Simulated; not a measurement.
# Ni4CeCd, PBE: a self-consistent calculation at fixed positions

Program: an electronic-structure code (development build), plane waves with its own PAW datasets. The cell matches entry 7222711 of the Crystallography Open Database, at 1.012 times its volume per atom.

## Input

Lengths are in Å, energies in eV and positions fractional. Keys for the starting density, mixing and convergence are left out.

```yaml
crystal:
  lattice:
    - [0.0, 3.548636, 3.548636]
    - [3.548636, 0.0, 3.548636]
    - [3.548636, 3.548636, 0.0]
  atoms:
    - { symbol: Ni, position: [0.62567, 0.62567, 0.62567] }
    - { symbol: Ni, position: [0.12299, 0.62567, 0.62567] }
    - { symbol: Ni, position: [0.62567, 0.62567, 0.12299] }
    - { symbol: Ni, position: [0.62567, 0.12299, 0.62567] }
    - { symbol: Ce, position: [0.25, 0.25, 0.25] }
    - { symbol: Cd, position: [0.0, 0.0, 0.0] }
kpoints:
  mp_grid: { grid: [5, 5, 5], shift: [0.0, 0.0, 0.0] }
magnetization:
  spin_polarized: false
scf:
  occupations: { method: fermi_dirac }
  lower_state_search: "off"
hamiltonian:
  pseudopotentials: { kind: paw }
  xc: pbe
basis:
  ecutwfc: 420
```

## Result

- Free energy: -38191.0916 eV per cell, -6365.1819 eV per atom (its zero depends on the PAW datasets)
- Energy extrapolated to zero smearing: -38191.0113 eV per cell
- Valence electrons: 104
- k-points at the start of the run: 10
- Spin: not polarised

Electrons near each atom are the smooth valence density's integral over a sphere (radii in Å: Ni 1.38, Ce 1.40, Cd 1.40). The spheres may overlap, only waves up to 11 Å⁻¹ are summed, and the values aren't ionic charges.

| Atom | Electrons |
|---|---|
| Ni 1 | 17.75 |
| Ni 2 | 17.75 |
| Ni 3 | 17.75 |
| Ni 4 | 17.75 |
| Ce 5 | 9.36 |
| Cd 6 | 18.77 |

Long-wave Fourier components of the smooth valence density, as the integral over the cell of the density times exp(-iG·r), in electrons:

| h k l | d, Å | Re | Im |
|---|---|---|---|
| 0 0 1 | 4.098 | -5.56 | 15.0 |
| 0 1 0 | 4.098 | -5.56 | 15.0 |
| 1 0 0 | 4.098 | -5.56 | 15.0 |
| 1 1 1 | 4.098 | -5.56 | -15.0 |
| 0 1 1 | 3.549 | 8.52 | 0.00 |
| 1 0 1 | 3.549 | 8.52 | 0.00 |
| 1 1 0 | 3.549 | 8.52 | 0.00 |
| 0 1 -1 | 2.509 | 14.8 | 0.00 |
| 1 0 -1 | 2.509 | 14.8 | 0.00 |
| 1 1 2 | 2.509 | 14.8 | 0.00 |
| 1 2 1 | 2.509 | 14.8 | 0.00 |
| 1 -1 0 | 2.509 | 14.8 | 0.00 |
| 2 1 1 | 2.509 | 14.8 | 0.00 |
| 0 1 2 | 2.140 | 25.7 | 17.5 |

This state isn't known to be the ground state. Spin polarisation was switched off, and a magnetic state may lie much lower.
